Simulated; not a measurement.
# CMg2, r2SCAN: a self-consistent calculation at fixed positions

Program: an electronic-structure code (development build), plane waves with its own PAW datasets. The cell is a known structure type with other elements put in, then strained and with its atoms displaced. It was generated, and needn't be a real material.

## Input

Lengths are in Å, energies in eV and positions fractional. Keys for the starting density, mixing and convergence are left out.

```yaml
crystal:
  lattice:
    - [0.004421, 2.908454, 2.884218]
    - [2.907042, -0.001522, 2.89016]
    - [2.896429, 2.903784, 0.009092]
  atoms:
    - { symbol: C, position: [0.019629, 0.966364, 0.017434] }
    - { symbol: Mg, position: [0.212912, 0.265593, 0.22384] }
    - { symbol: Mg, position: [0.745531, 0.730717, 0.738136] }
kpoints:
  mp_grid: { grid: [5, 5, 5], shift: [0.5, 0.5, 0.0] }
magnetization:
  spin_polarized: false
scf:
  occupations: { method: fermi_dirac, width: 0.0192 }
  lower_state_search: "off"
hamiltonian:
  pseudopotentials: { kind: paw }
  xc: r2scan
basis:
  ecutwfc: 500
```

## Result

- Free energy: -4103.4759 eV per cell, -1367.8253 eV per atom (its zero depends on the PAW datasets)
- Energy extrapolated to zero smearing: -4103.4759 eV per cell
- Valence electrons: 24
- k-points at the start of the run: 63
- Spin: not polarised

Electrons near each atom are the smooth valence density's integral over a sphere (radii in Å: C 1.06, Mg 1.40). The spheres may overlap, only waves up to 11 Å⁻¹ are summed, and the values aren't ionic charges.

| Atom | Electrons |
|---|---|
| C 1 | 3.50 |
| Mg 2 | 8.98 |
| Mg 3 | 8.96 |

Long-wave Fourier components of the smooth valence density, as its integral over the cell times exp(-iG·r), in electrons:

| h k l | d, Å | Re | Im |
|---|---|---|---|
| 0 1 0 | 3.351 | 1.12 | 0.58 |
| 1 1 1 | 3.349 | 2.27 | -0.22 |
| 1 0 0 | 3.342 | 4.28 | -0.16 |
| 0 0 1 | 3.335 | 3.43 | -0.24 |
| 1 0 1 | 2.907 | -11.1 | -3.98 |
| 0 1 1 | 2.900 | -11.5 | -1.58 |
| 1 1 0 | 2.883 | -11.5 | -1.77 |
| 1 -1 0 | 2.055 | 12.4 | 0.99 |
| 1 1 2 | 2.051 | 11.9 | 4.19 |
| 1 2 1 | 2.050 | 12.3 | 3.35 |
| 2 1 1 | 2.048 | 11.8 | 4.27 |
| 0 1 -1 | 2.046 | 12.5 | -0.89 |
| 1 0 -1 | 2.039 | 12.7 | 0.12 |
| 1 -1 1 | 1.752 | 3.15 | 0.31 |

This state isn't known to be the ground state.
